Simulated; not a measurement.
# ZrZn2, r2SCAN: a self-consistent calculation at fixed positions

Program: an electronic-structure code (development build), plane waves with its own PAW datasets. The cell is a known structure type with other elements put in, at an estimated volume. It was generated, and needn't be a real material.

## Input

Lengths are in Å, energies in eV and positions fractional. Keys for the starting density, mixing and convergence are left out.

```yaml
crystal:
  lattice:
    - [2.071375, 3.587722, 0.0]
    - [-2.071375, 3.587722, 0.0]
    - [0.0, 0.0, 2.91386]
  atoms:
    - { symbol: Zr, position: [0.0, 0.0, 0.0] }
    - { symbol: Zn, position: [0.3333, 0.3334, 0.5] }
    - { symbol: Zn, position: [0.6666, 0.6667, 0.5] }
kpoints:
  mp_grid: { grid: [5, 5, 6], shift: [0.0, 0.0, 0.5] }
magnetization:
  spin_polarized: false
scf:
  occupations: { method: fermi_dirac }
  lower_state_search: "off"
hamiltonian:
  pseudopotentials: { kind: paw }
  xc: r2scan
basis:
  ecutwfc: 500
```

## Result

- Free energy: -10846.9286 eV per cell, -3615.6429 eV per atom (its zero depends on the PAW datasets)
- Energy extrapolated to zero smearing: -10846.9021 eV per cell
- Valence electrons: 36
- k-points at the start of the run: 27
- Spin: not polarised

Electrons near each atom are the smooth valence density's integral over a sphere (radii in Å: Zr 1.40, Zn 1.40). The spheres may overlap, only waves up to 11 Å⁻¹ are summed, and the values aren't ionic charges.

| Atom | Electrons |
|---|---|
| Zr 1 | 10.27 |
| Zn 2 | 11.87 |
| Zn 3 | 11.87 |

Long-wave Fourier components of the smooth valence density, as the integral over the cell of the density times exp(-iG·r), in electrons:

| h k l | d, Å | Re | Im |
|---|---|---|---|
| 0 1 0 | 3.588 | -2.10 | 0.00 |
| 1 0 0 | 3.588 | -2.10 | 0.00 |
| 1 1 0 | 3.588 | -2.10 | 0.00 |
| 0 0 1 | 2.914 | -11.1 | 0.00 |
| 0 1 1 | 2.262 | 10.9 | 0.00 |
| 0 1 -1 | 2.262 | 10.9 | 0.00 |
| 1 0 1 | 2.262 | 10.9 | 0.00 |
| 1 0 -1 | 2.262 | 10.9 | 0.00 |
| 1 1 1 | 2.262 | 10.9 | 0.00 |
| 1 1 -1 | 2.262 | 10.9 | 0.00 |
| 1 -1 0 | 2.071 | 16.4 | 0.01 |
| 1 2 0 | 2.071 | 16.4 | 0.00 |
| 2 1 0 | 2.071 | 16.4 | 0.00 |
| 0 2 0 | 1.794 | -3.13 | 0.00 |

This state isn't known to be the ground state.
